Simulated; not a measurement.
# K2Sn2Sb2, PBE: a self-consistent calculation at fixed positions

Program: an electronic-structure code (development build), plane waves with its own PAW datasets. The cell is strained, with displaced atoms. It was generated, and needn't be a real material.

## Input

Lengths are in Å, energies in eV and positions fractional. Keys for the starting density, mixing and convergence are left out.

```yaml
crystal:
  lattice:
    - [2.139556, 3.753036, -0.011689]
    - [-2.106846, 3.734151, -0.02916]
    - [0.052776, -0.071246, 12.412833]
  atoms:
    - { symbol: K, position: [0.325803, 0.32215, 0.704087] }
    - { symbol: K, position: [0.680381, 0.689195, 0.200262] }
    - { symbol: Sn, position: [0.024773, 0.994783, 0.999842] }
    - { symbol: Sn, position: [0.974302, 0.005293, 0.494858] }
    - { symbol: Sb, position: [0.339218, 0.332841, 0.391971] }
    - { symbol: Sb, position: [0.677406, 0.692374, 0.890889] }
kpoints:
  mp_grid: { grid: [5, 5, 2], shift: [0.0, 0.5, 0.0] }
magnetization:
  spin_polarized: false
scf:
  occupations: { method: fermi_dirac }
  lower_state_search: "off"
hamiltonian:
  pseudopotentials: { kind: paw }
  xc: pbe
basis:
  ecutwfc: 420
```

## Result

- Free energy: -28094.4634 eV per cell, -4682.4106 eV per atom (its zero depends on the PAW datasets)
- Energy extrapolated to zero smearing: -28094.4556 eV per cell
- Valence electrons: 76
- k-points at the start of the run: 26
- Spin: not polarised

Electrons near each atom are the smooth valence density's integral over a sphere (radii in Å: K 1.40, Sn 1.40, Sb 1.40). The spheres may overlap, only waves up to 11 Å⁻¹ are summed, and the values aren't ionic charges.

| Atom | Electrons |
|---|---|
| K 1 | 7.86 |
| K 2 | 7.86 |
| Sn 3 | 12.31 |
| Sn 4 | 12.34 |
| Sb 5 | 13.26 |
| Sb 6 | 13.23 |

Long-wave Fourier components of the smooth valence density, as its integral over the cell times exp(-iG·r), in electrons:

| h k l | d, Å | Re | Im |
|---|---|---|---|
| 0 0 1 | 12.412 | 0.14 | -0.28 |
| 0 0 2 | 6.206 | 17.0 | 17.7 |
| 0 0 3 | 4.137 | -0.43 | -1.39 |
| 1 1 0 | 3.743 | -0.56 | 2.04 |
| 1 0 0 | 3.708 | 3.65 | 0.67 |
| 0 1 0 | 3.679 | 5.52 | 0.83 |
| 1 1 -1 | 3.595 | -3.84 | -16.6 |
| 1 1 1 | 3.573 | 0.06 | -19.0 |
| 1 0 1 | 3.554 | -0.54 | 14.0 |
| 1 0 -1 | 3.551 | 2.03 | 13.8 |
| 0 1 -1 | 3.540 | 2.70 | 17.7 |
| 0 1 1 | 3.515 | -0.31 | 18.0 |
| 1 1 -2 | 3.221 | 22.1 | 6.34 |
| 1 1 2 | 3.189 | 19.1 | -6.30 |

This state isn't known to be the ground state.
